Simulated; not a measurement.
# Na4Ag2As2, a composed functional: a self-consistent calculation at fixed positions

Program: an electronic-structure code (development build), plane waves with its own PAW datasets. The cell matches entry 7209310 of the Crystallography Open Database, at 0.992 times its volume per atom.

## Input

Lengths are in Å, energies in eV and positions fractional. Keys for the starting density, mixing and convergence are left out.

```yaml
crystal:
  lattice:
    - [4.382878, 3.66985, 0.0]
    - [4.382878, -3.66985, 0.0]
    - [0.0, 0.0, -5.574582]
  atoms:
    - { symbol: Na, position: [0.683, 0.963, 0.722] }
    - { symbol: Na, position: [0.317, 0.037, 0.222] }
    - { symbol: Na, position: [0.963, 0.683, 0.278] }
    - { symbol: Na, position: [0.037, 0.317, 0.778] }
    - { symbol: Ag, position: [0.5052, 0.5052, 0.0] }
    - { symbol: Ag, position: [0.4948, 0.4948, 0.5] }
    - { symbol: As, position: [0.2158, 0.7842, 0.75] }
    - { symbol: As, position: [0.7842, 0.2158, 0.25] }
kpoints:
  mp_grid: { grid: [3, 3, 3], shift: [0.0, 0.0, 0.5] }
magnetization:
  spin_polarized: false
scf:
  occupations: { method: fermi_dirac, width: 0.0226 }
  lower_state_search: "off"
hamiltonian:
  pseudopotentials: { kind: paw }
  xc:
    exchange: { pbe: { weight: 1.0, kappa: 0.729, mu: 0.1839 } }
    correlation: pbe
basis:
  ecutwfc: 420
```

## Result

- Free energy: -30727.3934 eV per cell, -3840.9242 eV per atom (its zero depends on the PAW datasets)
- Energy extrapolated to zero smearing: -30727.3934 eV per cell
- Valence electrons: 104
- k-points at the start of the run: 8
- Spin: not polarised

Electrons near each atom are the smooth valence density's integral over a sphere (radii in Å: Na 1.40, Ag 1.40, As 1.40). The spheres may overlap, only waves up to 11 Å⁻¹ are summed, and the values aren't ionic charges.

| Atom | Electrons |
|---|---|
| Na 1 | 8.28 |
| Na 2 | 8.28 |
| Na 3 | 8.28 |
| Na 4 | 8.28 |
| Ag 5 | 18.18 |
| Ag 6 | 18.18 |
| As 7 | 14.09 |
| As 8 | 14.09 |

Long-wave Fourier components of the smooth valence density, as the integral over the cell of the density times exp(-iG·r), in electrons:

| h k l | d, Å | Re | Im |
|---|---|---|---|
| 0 1 0 | 5.628 | -18.7 | 0.00 |
| 1 0 0 | 5.628 | -18.7 | 0.00 |
| 1 1 0 | 4.383 | 37.2 | 0.00 |
| 0 1 1 | 3.960 | -13.2 | -1.95 |
| 0 1 -1 | 3.960 | 13.2 | -1.95 |
| 1 0 1 | 3.960 | 13.2 | -1.95 |
| 1 0 -1 | 3.960 | -13.2 | -1.95 |
| 1 -1 0 | 3.670 | 2.42 | 0.00 |
| 1 1 1 | 3.446 | 0.00 | -5.69 |
| 1 1 -1 | 3.446 | 0.00 | -5.69 |
| 1 -1 1 | 3.065 | -17.3 | 0.00 |
| 1 -1 -1 | 3.065 | 17.3 | 0.00 |
| 0 2 0 | 2.814 | 9.53 | 0.00 |
| 2 0 0 | 2.814 | 9.53 | 0.00 |

This state isn't known to be the ground state.
